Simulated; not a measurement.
# Ag2Se4Cr2, a composed functional: a self-consistent calculation at fixed positions

Program: an electronic-structure code (development build), plane waves with its own PAW datasets. The cell is a slab in vacuum. It was generated, and needn't be a real material.

## Input

Lengths are in Å, energies in eV and positions fractional. Keys for the starting density, mixing and convergence are left out.

```yaml
crystal:
  lattice:
    - [5.795246, 0.0, 0.0]
    - [3.121763, -5.839777, 0.0]
    - [0.0, 0.0, 21.19846464]
  atoms:
    - { symbol: Ag, position: [0.990386, 0.021199, 0.40097244] }
    - { symbol: Ag, position: [0.685158, 0.636887, 0.46141579] }
    - { symbol: Se, position: [0.279026, 0.961487, 0.49728013] }
    - { symbol: Se, position: [0.555666, 0.323018, 0.42934201] }
    - { symbol: Se, position: [0.664354, 0.173717, 0.59902756] }
    - { symbol: Se, position: [0.993102, 0.599131, 0.55740777] }
    - { symbol: Cr, position: [0.368597, 0.282166, 0.51835975] }
    - { symbol: Cr, position: [0.036779, 0.935105, 0.5801372] }
kpoints:
  mp_grid: { grid: [4, 3, 1], shift: [0.0, 0.5, 0.0] }
magnetization:
  spin_polarized: false
scf:
  occupations: { method: fermi_dirac }
  lower_state_search: "off"
hamiltonian:
  pseudopotentials: { kind: paw }
  xc: { exchange: { b88: 0.48, slater: 0.52 }, correlation: lda }
efield:
  axis: 3
  dipole_correction: true
  amplitude: -0.239
basis:
  ecutwfc: 420
```

## Result

- Free energy: -43630.4454 eV per cell, -5453.8057 eV per atom (its zero depends on the PAW datasets)
- Energy extrapolated to zero smearing: -43630.2301 eV per cell
- Valence electrons: 130
- k-points at the start of the run: 7
- Spin: not polarised

Electrons near each atom are the smooth valence density's integral over a sphere (radii in Å: Ag 1.40, Se 1.40, Cr 1.40). The spheres may overlap, only waves up to 11 Å⁻¹ are summed, and the values aren't ionic charges.

| Atom | Electrons |
|---|---|
| Ag 1 | 18.00 |
| Ag 2 | 18.06 |
| Se 3 | 15.26 |
| Se 4 | 15.15 |
| Se 5 | 15.43 |
| Se 6 | 15.09 |
| Cr 7 | 13.59 |
| Cr 8 | 13.74 |

Long-wave Fourier components of the smooth valence density, as the integral over the cell of the density times exp(-iG·r), in electrons:

| h k l | d, Å | Re | Im |
|---|---|---|---|
| 0 0 1 | 21.198 | -117 | 0.63 |
| 0 0 2 | 10.599 | 84.1 | -0.97 |
| 0 0 3 | 7.066 | -41.8 | 0.89 |
| 0 1 0 | 5.840 | 17.0 | -10.5 |
| 0 1 1 | 5.630 | -13.1 | 8.16 |
| 0 1 -1 | 5.630 | -12.6 | 7.49 |
| 0 0 4 | 5.300 | 3.77 | -0.39 |
| 1 1 0 | 5.269 | 20.5 | 11.3 |
| 0 1 2 | 5.115 | 3.39 | -2.31 |
| 0 1 -2 | 5.115 | 1.67 | 0.29 |
| 1 1 1 | 5.114 | -26.6 | -14.9 |
| 1 1 -1 | 5.114 | -2.58 | -0.78 |
| 1 0 0 | 5.111 | 4.48 | 8.18 |
| 1 0 1 | 4.968 | -0.91 | -1.99 |

This state isn't known to be the ground state. Spin polarisation was switched off, and a magnetic state may lie much lower.
